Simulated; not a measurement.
# EuAs, r2SCAN +U with spin-orbit coupling: a self-consistent calculation at fixed positions

Program: an electronic-structure code (development build), plane waves with its own PAW datasets. The cell is a known structure type with other elements put in, at an estimated volume. It was generated, and needn't be a real material.

## Input

Lengths are in Å, energies in eV and positions fractional. Keys for the starting density, mixing and convergence are left out.

```yaml
crystal:
  lattice:
    - [0.0, 2.99877346, 2.99877346]
    - [2.99877346, 0.0, 2.99877346]
    - [2.99877346, 2.99877346, 0.0]
  atoms:
    - { symbol: Eu, position: [0.0, 0.0, 0.0] }
    - { symbol: As, position: [0.5, 0.5, 0.5] }
kpoints:
  mp_grid: { grid: [5, 5, 5], shift: [0.0, 0.0, 0.0] }
magnetization:
  noncollinear: true
  spin_orbit: true
scf:
  occupations: { method: gaussian, width: 0.0415 }
hamiltonian:
  pseudopotentials: { kind: paw_fr }
  xc: r2scan
  hubbard:
    projectors: all-electron-ortho-atomic
    sites: [{ species: Eu, l: f, u_eff: 3.6 }]
basis:
  ecutwfc: 500
```

## Result

- Free energy: -13619.4078 eV per cell, -6809.7039 eV per atom (its zero depends on the PAW datasets)
- Energy extrapolated to zero smearing: -13619.4078 eV per cell
- Valence electrons: 32
- k-points at the start of the run: 63 (the crystal's symmetry wasn't imposed)
- Spin: spinor wavefunctions, with every site's spin moment under 0.01 μB

Electrons near each atom are the smooth valence density's integral over a sphere (radii in Å: Eu 1.40, As 1.40). The spheres may overlap, only waves up to 11 Å⁻¹ are summed, and the values aren't ionic charges.

| Atom | Electrons |
|---|---|
| Eu 1 | 14.55 |
| As 2 | 14.26 |

Eigenvalues of the Hubbard occupation matrices (spin and orbital together):

- Eu 1 4f: 0.00 0.00 0.02 0.02 0.03 0.03 0.03 0.03 1.00 1.00 1.00 1.00 1.00 1.00

Long-wave Fourier components of the smooth valence density, as the integral over the cell of the density times exp(-iG·r), in electrons:

| h k l | d, Å | Re | Im |
|---|---|---|---|
| 0 1 0 | 3.463 | -0.44 | 0.00 |
| 1 0 0 | 3.463 | -0.44 | 0.00 |
| 0 0 1 | 3.463 | -0.44 | 0.00 |
| 1 1 1 | 3.463 | -0.44 | 0.00 |
| 0 1 1 | 2.999 | 19.6 | 0.00 |
| 1 0 1 | 2.999 | 19.6 | 0.00 |
| 1 1 0 | 2.999 | 19.6 | 0.00 |
| 1 -1 0 | 2.120 | 13.9 | 0.00 |
| 0 1 -1 | 2.120 | 13.9 | 0.00 |
| 1 0 -1 | 2.120 | 13.9 | 0.00 |
| 1 2 1 | 2.120 | 13.9 | 0.00 |
| 2 1 1 | 2.120 | 13.9 | 0.00 |
| 1 1 2 | 2.120 | 13.9 | 0.00 |
| 0 1 2 | 1.808 | -1.43 | 0.00 |

A later search on this cell and these settings reached a lower state, so the state above isn't the ground state.
